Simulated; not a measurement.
# EuAu2Si2, r2SCAN0: a self-consistent calculation at fixed positions

Program: an electronic-structure code (development build), plane waves with its own PAW datasets. The cell is a known structure type with other elements put in, at an estimated volume. It was generated, and needn't be a real material.

## Input

Lengths are in Å, energies in eV and positions fractional. Keys for the starting density, mixing and convergence are left out.

```yaml
crystal:
  lattice:
    - [0.0, 4.375994, 0.0]
    - [4.375994, 0.0, 0.0]
    - [2.187997, 2.187997, -5.074938]
  atoms:
    - { symbol: Eu, position: [0.0, 0.0, 0.0], spin: 7.0 }
    - { symbol: Au, position: [0.75, 0.25, 0.5] }
    - { symbol: Au, position: [0.25, 0.75, 0.5] }
    - { symbol: Si, position: [0.362, 0.362, 0.276] }
    - { symbol: Si, position: [0.638, 0.638, 0.724] }
kpoints:
  mp_grid: { grid: [3, 3, 2], shift: [0, 0, 0] }
magnetization:
  spin_polarized: true
scf:
  occupations: { method: fermi_dirac }
hamiltonian:
  pseudopotentials: { kind: paw }
  xc: r2scan0
basis:
  ecutwfc: 500
```

## Result

The hybrid ran on the mesh above. Its free energy and density were then corrected to a 5×5×4 mesh, by adding the change that an r2SCAN run showed between the two meshes.

- Free energy: -36378.9528 eV per cell, -7275.7906 eV per atom (its zero depends on the PAW datasets)
- Valence electrons: 63
- k-points at the start of the run: 8
- Spin: collinear
- Total spin moment of the cell: about 7.3 μB

Electrons near each atom are the smooth valence density's integral over a sphere (radii in Å: Eu 1.40, Au 1.40, Si 1.40). The spheres may overlap, only waves up to 11 Å⁻¹ are summed, and the values aren't ionic charges. The spin moments are the program's own, from other spheres that don't overlap.

| Atom | Electrons | Spin moment, μB |
|---|---|---|
| Eu 1 | 14.86 | 6.96 |
| Au 2 | 18.19 | 0.01 |
| Au 3 | 18.19 | 0.01 |
| Si 4 | 3.54 | 0.01 |
| Si 5 | 3.54 | 0.01 |

Long-wave Fourier components of the smooth valence density, as its integral over the cell times exp(-iG·r), in electrons:

| h k l | d, Å | Re | Im |
|---|---|---|---|
| 0 0 1 | 5.075 | -19.0 | 0.00 |
| 0 1 0 | 4.018 | 9.53 | 0.00 |
| 0 1 1 | 4.018 | 9.53 | 0.00 |
| 1 0 0 | 4.018 | 9.53 | 0.00 |
| 1 0 1 | 4.018 | 9.53 | 0.00 |
| 1 1 1 | 3.094 | -11.8 | 0.00 |
| 1 -1 0 | 3.094 | -11.8 | 0.00 |
| 0 1 2 | 2.677 | 9.96 | 0.00 |
| 0 1 -1 | 2.677 | 9.95 | 0.00 |
| 1 0 2 | 2.677 | 9.96 | 0.00 |
| 1 0 -1 | 2.677 | 9.95 | 0.00 |
| 1 1 0 | 2.642 | 29.2 | 0.00 |
| 1 1 2 | 2.642 | 29.2 | 0.00 |
| 1 -1 1 | 2.642 | 29.2 | 0.00 |

This state isn't known to be the ground state.
